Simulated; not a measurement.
# Sm2Li6, PBE: a self-consistent calculation at fixed positions

Program: an electronic-structure code (development build), plane waves with its own PAW datasets. The cell is a known structure type with other elements put in, at an estimated volume. It was generated, and needn't be a real material.

## Input

Lengths are in Å, energies in eV and positions fractional. Keys for the starting density, mixing and convergence are left out.

```yaml
crystal:
  lattice:
    - [3.36404813, 3.36404813, 6.72809625]
    - [6.72809625, 3.36404813, 3.36404813]
    - [3.36404813, 6.72809625, 3.36404813]
  atoms:
    - { symbol: Sm, position: [0.0, 0.0, 0.0] }
    - { symbol: Sm, position: [0.5, 0.5, 0.5] }
    - { symbol: Li, position: [0.125, 0.125, 0.125] }
    - { symbol: Li, position: [0.625, 0.625, 0.625] }
    - { symbol: Li, position: [0.375, 0.375, 0.375] }
    - { symbol: Li, position: [0.875, 0.875, 0.875] }
    - { symbol: Li, position: [0.25, 0.25, 0.25] }
    - { symbol: Li, position: [0.75, 0.75, 0.75] }
kpoints:
  mp_grid: { grid: [5, 5, 5], shift: [0.5, 0.5, 0.5] }
magnetization:
  spin_polarized: true
scf:
  occupations: { method: fermi_dirac }
hamiltonian:
  pseudopotentials: { kind: paw }
  xc: pbe
basis:
  ecutwfc: 420
```

## Result

- Free energy: -17715.0324 eV per cell, -2214.3791 eV per atom (its zero depends on the PAW datasets)
- Energy extrapolated to zero smearing: -17714.7693 eV per cell
- Valence electrons: 50
- k-points at the start of the run: 19
- Spin: collinear
- Total spin moment of the cell: about 15.7 μB

Electrons near each atom are the smooth valence density's integral over a sphere (radii in Å: Sm 1.40, Li 1.40). The spheres may overlap, only waves up to 11 Å⁻¹ are summed, and the values aren't ionic charges. The spin moments are the program's own, from other spheres that don't overlap.

| Atom | Electrons | Spin moment, μB |
|---|---|---|
| Sm 1 | 13.83 | 5.91 |
| Sm 2 | 13.83 | 5.91 |
| Li 3 | 2.78 | 0.28 |
| Li 4 | 2.78 | 0.28 |
| Li 5 | 2.78 | 0.28 |
| Li 6 | 2.78 | 0.28 |
| Li 7 | 2.72 | 0.17 |
| Li 8 | 2.72 | 0.17 |

Long-wave Fourier components of the smooth valence density, as its integral over the cell times exp(-iG·r), in electrons:

| h k l | d, Å | Re | Im |
|---|---|---|---|
| 2 2 2 | 3.885 | 17.1 | 0.00 |
| 0 1 1 | 3.885 | 17.1 | 0.00 |
| 1 0 1 | 3.885 | 17.1 | 0.00 |
| 1 1 0 | 3.885 | 17.1 | 0.00 |
| 1 2 1 | 3.364 | 15.4 | 0.00 |
| 2 1 1 | 3.364 | 15.4 | 0.00 |
| 1 1 2 | 3.364 | 15.4 | 0.00 |
| 3 2 3 | 2.379 | 23.2 | 0.00 |
| 2 3 3 | 2.379 | 23.2 | 0.00 |
| 3 3 2 | 2.379 | 23.2 | 0.00 |
| 0 1 -1 | 2.379 | 23.2 | 0.00 |
| 1 0 -1 | 2.379 | 23.2 | 0.00 |
| 1 -1 0 | 2.379 | 23.2 | 0.00 |
| 3 4 3 | 2.029 | 7.74 | 0.00 |

This state isn't known to be the ground state. An open f shell has many self-consistent states, and a run often ends in a higher one.
